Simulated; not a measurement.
# Ga4Ir, a composed functional: a self-consistent calculation at fixed positions

Program: an electronic-structure code (development build), plane waves with its own PAW datasets. The cell is a known structure type with other elements put in, at an estimated volume. It was generated, and needn't be a real material.

## Input

Lengths are in Å, energies in eV and positions fractional. Keys for the starting density, mixing and convergence are left out.

```yaml
crystal:
  lattice:
    - [0.0, 4.1797433, 0.0]
    - [4.1797433, 0.0, 0.0]
    - [2.08987165, 2.08987165, -4.95427975]
  atoms:
    - { symbol: Ga, position: [0.75, 0.25, 0.5] }
    - { symbol: Ga, position: [0.25, 0.75, 0.5] }
    - { symbol: Ga, position: [0.377, 0.377, 0.246] }
    - { symbol: Ga, position: [0.623, 0.623, 0.754] }
    - { symbol: Ir, position: [0.0, 0.0, 0.0] }
kpoints:
  mp_grid: { grid: [5, 5, 4], shift: [0.0, 0.0, 0.0] }
magnetization:
  spin_polarized: false
scf:
  occupations: { method: fermi_dirac, width: 0.0626 }
  lower_state_search: "off"
hamiltonian:
  pseudopotentials: { kind: paw }
  xc: { exchange: b88, correlation: lyp }
basis:
  ecutwfc: 420
```

## Result

- Free energy: -27128.3356 eV per cell, -5425.6671 eV per atom (its zero depends on the PAW datasets)
- Energy extrapolated to zero smearing: -27128.3113 eV per cell
- Valence electrons: 69
- k-points at the start of the run: 33
- Spin: not polarised

Electrons near each atom are the smooth valence density's integral over a sphere (radii in Å: Ga 1.40, Ir 1.40). The spheres may overlap, only waves up to 11 Å⁻¹ are summed, and the values aren't ionic charges.

| Atom | Electrons |
|---|---|
| Ga 1 | 12.32 |
| Ga 2 | 12.32 |
| Ga 3 | 12.39 |
| Ga 4 | 12.39 |
| Ir 5 | 15.61 |

Long-wave Fourier components of the smooth valence density, as its integral over the cell times exp(-iG·r), in electrons:

| h k l | d, Å | Re | Im |
|---|---|---|---|
| 0 0 1 | 4.954 | -7.80 | 0.00 |
| 0 1 0 | 3.851 | -2.43 | 0.00 |
| 0 1 1 | 3.851 | -2.43 | 0.00 |
| 1 0 0 | 3.851 | -2.43 | 0.00 |
| 1 0 1 | 3.851 | -2.43 | 0.00 |
| 1 1 1 | 2.955 | 9.83 | 0.00 |
| 1 -1 0 | 2.955 | 9.83 | 0.00 |
| 0 1 -1 | 2.591 | 19.9 | 0.00 |
| 1 0 -1 | 2.591 | 19.9 | 0.00 |
| 0 1 2 | 2.591 | 19.9 | 0.00 |
| 1 0 2 | 2.591 | 19.9 | 0.00 |
| 1 1 0 | 2.538 | 25.0 | 0.00 |
| 1 1 2 | 2.538 | 25.0 | 0.00 |
| 1 -1 1 | 2.538 | 25.1 | 0.00 |

This state isn't known to be the ground state.
